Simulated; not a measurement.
# OsO3Ba, PBE +U with spin-orbit coupling: a self-consistent calculation at fixed positions

Program: an electronic-structure code (development build), plane waves with its own PAW datasets. The cell is a known structure type with other elements put in, at an estimated volume. It was generated, and needn't be a real material.

## Input

Lengths are in Å, energies in eV and positions fractional. Keys for the starting density, mixing and convergence are left out.

```yaml
crystal:
  lattice:
    - [3.95122087, 0.0, 0.0]
    - [0.0, 3.95122087, 0.0]
    - [0.0, 0.0, 3.95122087]
  atoms:
    - { symbol: Os, position: [0.0, 0.0, 0.0] }
    - { symbol: O, position: [0.5, 0.0, 0.0] }
    - { symbol: O, position: [0.0, 0.5, 0.0] }
    - { symbol: O, position: [0.0, 0.0, 0.5] }
    - { symbol: Ba, position: [0.5, 0.5, 0.5] }
kpoints:
  mp_grid: { grid: [5, 5, 5], shift: [0.0, 0.0, 0.0] }
magnetization:
  noncollinear: true
  spin_orbit: true
scf:
  occupations: { method: gaussian, width: 0.0795 }
hamiltonian:
  pseudopotentials: { kind: paw_fr }
  xc: pbe
  hubbard:
    projectors: all-electron-ortho-atomic
    sites: [{ species: Os, l: d, u_eff: 1.61 }]
basis:
  ecutwfc: 420
```

## Result

- Free energy: -19069.7591 eV per cell, -3813.9518 eV per atom (its zero depends on the PAW datasets)
- Energy extrapolated to zero smearing: -19069.7535 eV per cell
- Valence electrons: 44
- k-points at the start of the run: 10
- Spin: spinor wavefunctions, with every site's spin moment under 0.01 μB

Electrons near each atom are the smooth valence density's integral over a sphere (radii in Å: Os 1.40, O 0.95, Ba 1.40). The spheres may overlap, only waves up to 11 Å⁻¹ are summed, and the values aren't ionic charges.

| Atom | Electrons |
|---|---|
| Os 1 | 15.55 |
| O 2 | 5.79 |
| O 3 | 5.79 |
| O 4 | 5.79 |
| Ba 5 | 7.48 |

Eigenvalues of the Hubbard occupation matrices (spin and orbital together):

- Os 1 5d: 0.36 0.36 0.36 0.36 0.56 0.56 0.90 0.90 0.90 0.90

Long-wave Fourier components of the smooth valence density, as its integral over the cell times exp(-iG·r), in electrons:

| h k l | d, Å | Re | Im |
|---|---|---|---|
| 0 0 1 | 3.951 | 11.0 | 0.00 |
| 0 1 0 | 3.951 | 11.0 | 0.00 |
| 1 0 0 | 3.951 | 11.0 | 0.00 |
| 0 1 1 | 2.794 | 7.00 | 0.00 |
| 0 1 -1 | 2.794 | 7.00 | 0.00 |
| 1 0 1 | 2.794 | 7.00 | 0.00 |
| 1 0 -1 | 2.794 | 7.00 | 0.00 |
| 1 1 0 | 2.794 | 7.00 | 0.00 |
| 1 -1 0 | 2.794 | 7.00 | 0.00 |
| 1 1 1 | 2.281 | -5.99 | 0.00 |
| 1 1 -1 | 2.281 | -5.99 | 0.00 |
| 1 -1 1 | 2.281 | -5.99 | 0.00 |
| 1 -1 -1 | 2.281 | -5.99 | 0.00 |
| 0 0 2 | 1.976 | 14.7 | 0.00 |

A later search on this cell and these settings reached a state 4.8 meV per atom lower, so the state above isn't the ground state.
